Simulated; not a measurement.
# Ho2P2, PBEsol +U: a self-consistent calculation at fixed positions

Program: an electronic-structure code (development build), plane waves with its own PAW datasets. The cell is a known structure type with other elements put in, at an estimated volume. It was generated, and needn't be a real material.

## Input

Lengths are in Å, energies in eV and positions fractional. Keys for the starting density, mixing and convergence are left out.

```yaml
crystal:
  lattice:
    - [5.60271199, 2.801356, 2.801356]
    - [2.801356, 5.60271199, 2.801356]
    - [2.801356, 2.801356, 5.60271199]
  atoms:
    - { symbol: Ho, position: [0.0, 0.0, 0.0], spin: 4.0 }
    - { symbol: Ho, position: [0.5, 0.5, 0.5], spin: 4.0 }
    - { symbol: P, position: [0.25, 0.25, 0.25] }
    - { symbol: P, position: [0.75, 0.75, 0.75] }
kpoints:
  mp_grid: { grid: [5, 5, 5], shift: [0.0, 0.0, 0.0] }
magnetization:
  spin_polarized: true
scf:
  occupations: { method: fermi_dirac, width: 0.0439 }
hamiltonian:
  pseudopotentials: { kind: paw }
  xc: pbesol
  hubbard:
    projectors: all-electron-ortho-atomic
    sites: [{ species: Ho, l: f, u_eff: 5.84 }]
basis:
  ecutwfc: 420
```

## Result

- Free energy: -23900.8961 eV per cell, -5975.2240 eV per atom (its zero depends on the PAW datasets)
- Energy extrapolated to zero smearing: -23900.8949 eV per cell
- Valence electrons: 52
- k-points at the start of the run: 63 (the crystal's symmetry wasn't imposed)
- Spin: collinear
- Total spin moment of the cell: about 8.0 μB

Electrons near each atom are the smooth valence density's integral over a sphere (radii in Å: Ho 1.40, P 1.39). The spheres may overlap, only waves up to 11 Å⁻¹ are summed, and the values aren't ionic charges. The spin moments are the program's own, from other spheres that don't overlap.

| Atom | Electrons | Spin moment, μB |
|---|---|---|
| Ho 1 | 18.80 | 4.00 |
| Ho 2 | 18.80 | 4.00 |
| P 3 | 4.65 | -0.04 |
| P 4 | 4.65 | -0.04 |

Long-wave Fourier components of the smooth valence density, as its integral over the cell times exp(-iG·r), in electrons:

| h k l | d, Å | Re | Im |
|---|---|---|---|
| 2 2 2 | 3.235 | 23.8 | 0.00 |
| 1 0 1 | 3.235 | 23.8 | 0.00 |
| 0 1 1 | 3.235 | 23.8 | 0.00 |
| 1 1 0 | 3.235 | 23.8 | 0.00 |
| 1 1 2 | 2.801 | 28.5 | 0.00 |
| 1 2 1 | 2.801 | 28.5 | 0.00 |
| 2 1 1 | 2.801 | 28.5 | 0.00 |
| 2 3 3 | 1.981 | 18.8 | 0.00 |
| 3 2 3 | 1.981 | 18.8 | 0.00 |
| 3 3 2 | 1.981 | 18.8 | 0.00 |
| 0 1 -1 | 1.981 | 18.8 | 0.00 |
| 1 0 -1 | 1.981 | 18.8 | 0.00 |
| 1 -1 0 | 1.981 | 18.8 | 0.00 |
| 3 3 4 | 1.689 | 14.8 | 0.00 |

This state isn't known to be the ground state. An open f shell has many self-consistent states, and a run often ends in a higher one.
